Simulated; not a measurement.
# HgSe, r2SCAN: a self-consistent calculation at fixed positions

Program: an electronic-structure code (development build), plane waves with its own PAW datasets. The cell is strained, with displaced atoms. It was generated, and needn't be a real material.

## Input

Lengths are in Å, energies in eV and positions fractional. Keys for the starting density, mixing and convergence are left out.

```yaml
crystal:
  lattice:
    - [-0.129266, 3.016281, 2.984087]
    - [2.974924, -0.075039, 2.929861]
    - [2.971797, 2.958927, -0.071912]
  atoms:
    - { symbol: Hg, position: [0.993247, 0.009969, 0.999493] }
    - { symbol: Se, position: [0.253338, 0.244235, 0.246576] }
kpoints:
  mp_grid: { grid: [5, 5, 5], shift: [0.0, 0.0, 0.0] }
magnetization:
  spin_polarized: false
scf:
  occupations: { method: tetrahedron }
  lower_state_search: "off"
hamiltonian:
  pseudopotentials: { kind: paw }
  xc: r2scan
basis:
  ecutwfc: 500
```

## Result

- Free energy: -19306.3410 eV per cell, -9653.1705 eV per atom (its zero depends on the PAW datasets)
- Valence electrons: 36
- k-points at the start of the run: 63
- Spin: not polarised

Electrons near each atom are the smooth valence density's integral over a sphere (radii in Å: Hg 1.40, Se 1.40). The spheres may overlap, only waves up to 11 Å⁻¹ are summed, and the values aren't ionic charges.

| Atom | Electrons |
|---|---|
| Hg 1 | 18.67 |
| Se 2 | 15.14 |

Long-wave Fourier components of the smooth valence density, as the integral over the cell of the density times exp(-iG·r), in electrons:

| h k l | d, Å | Re | Im |
|---|---|---|---|
| 1 0 0 | 3.577 | 13.9 | -11.4 |
| 0 1 0 | 3.492 | 14.4 | -12.8 |
| 0 0 1 | 3.489 | 14.2 | -11.8 |
| 1 1 1 | 3.379 | 13.2 | 11.4 |
| 0 1 1 | 3.034 | 1.64 | -1.39 |
| 1 0 1 | 3.023 | 1.63 | 0.56 |
| 1 1 0 | 2.991 | 1.61 | -0.43 |
| 1 -1 0 | 2.190 | 17.3 | 0.46 |
| 1 0 -1 | 2.176 | 17.2 | -0.01 |
| 0 1 -1 | 2.134 | 16.8 | -0.45 |
| 2 1 1 | 2.119 | 16.7 | 0.33 |
| 1 1 2 | 2.096 | 16.5 | 0.34 |
| 1 2 1 | 2.087 | 16.4 | -0.09 |
| 1 -1 -1 | 1.870 | 7.47 | 7.92 |

This state isn't known to be the ground state.
